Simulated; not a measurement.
# Si2Cu2Lu2, r2SCAN: a self-consistent calculation at fixed positions

Program: an electronic-structure code (development build), plane waves with its own PAW datasets. The cell is strained, with displaced atoms. It was generated, and needn't be a real material.

## Input

Lengths are in Å, energies in eV and positions fractional. Keys for the starting density, mixing and convergence are left out.

```yaml
crystal:
  lattice:
    - [1.992168, 3.515681, -0.03653]
    - [-2.024643, 3.53443, -0.029096]
    - [-0.012672, -0.064586, 7.010481]
  atoms:
    - { symbol: Si, position: [0.344254, 0.312858, 0.749668] }
    - { symbol: Si, position: [0.689128, 0.66082, 0.270788] }
    - { symbol: Cu, position: [0.355684, 0.297559, 0.255995] }
    - { symbol: Cu, position: [0.671747, 0.651929, 0.756586] }
    - { symbol: Lu, position: [0.960103, 0.021301, 0.99164] }
    - { symbol: Lu, position: [0.026942, 0.975877, 0.495135] }
kpoints:
  mp_grid: { grid: [5, 5, 3], shift: [0.0, 0.5, 0.5] }
magnetization:
  spin_polarized: false
scf:
  occupations: { method: cold, width: 0.048 }
  lower_state_search: "off"
hamiltonian:
  pseudopotentials: { kind: paw }
  xc: r2scan
basis:
  ecutwfc: 500
```

## Result

- Free energy: -44031.7627 eV per cell, -7338.6271 eV per atom (its zero depends on the PAW datasets)
- Energy extrapolated to zero smearing: -44031.7629 eV per cell
- Valence electrons: 96
- k-points at the start of the run: 38
- Spin: not polarised

Electrons near each atom are the smooth valence density's integral over a sphere (radii in Å: Si 1.40, Cu 1.40, Lu 1.40). The spheres may overlap, only waves up to 11 Å⁻¹ are summed, and the values aren't ionic charges.

| Atom | Electrons |
|---|---|
| Si 1 | 3.69 |
| Si 2 | 3.72 |
| Cu 3 | 19.03 |
| Cu 4 | 19.03 |
| Lu 5 | 22.93 |
| Lu 6 | 22.95 |

Long-wave Fourier components of the smooth valence density, as the integral over the cell of the density times exp(-iG·r), in electrons:

| h k l | d, Å | Re | Im |
|---|---|---|---|
| 0 0 1 | 7.010 | -0.40 | 0.53 |
| 1 1 0 | 3.525 | 19.5 | 0.76 |
| 0 0 2 | 3.505 | 3.02 | 6.04 |
| 0 1 0 | 3.504 | 21.9 | -1.99 |
| 1 0 0 | 3.476 | 17.9 | 3.12 |
| 1 1 -1 | 3.172 | -23.4 | -0.78 |
| 0 1 -1 | 3.142 | 23.8 | -0.48 |
| 1 0 -1 | 3.130 | 22.7 | 5.89 |
| 0 1 1 | 3.127 | -23.9 | -7.79 |
| 1 1 1 | 3.126 | 23.3 | 3.79 |
| 1 0 1 | 3.099 | -23.1 | 10.4 |
| 1 1 -2 | 2.509 | 44.3 | 1.06 |
| 0 1 -2 | 2.485 | 41.8 | 0.69 |
| 1 0 -2 | 2.483 | 44.9 | -1.34 |

This state isn't known to be the ground state.
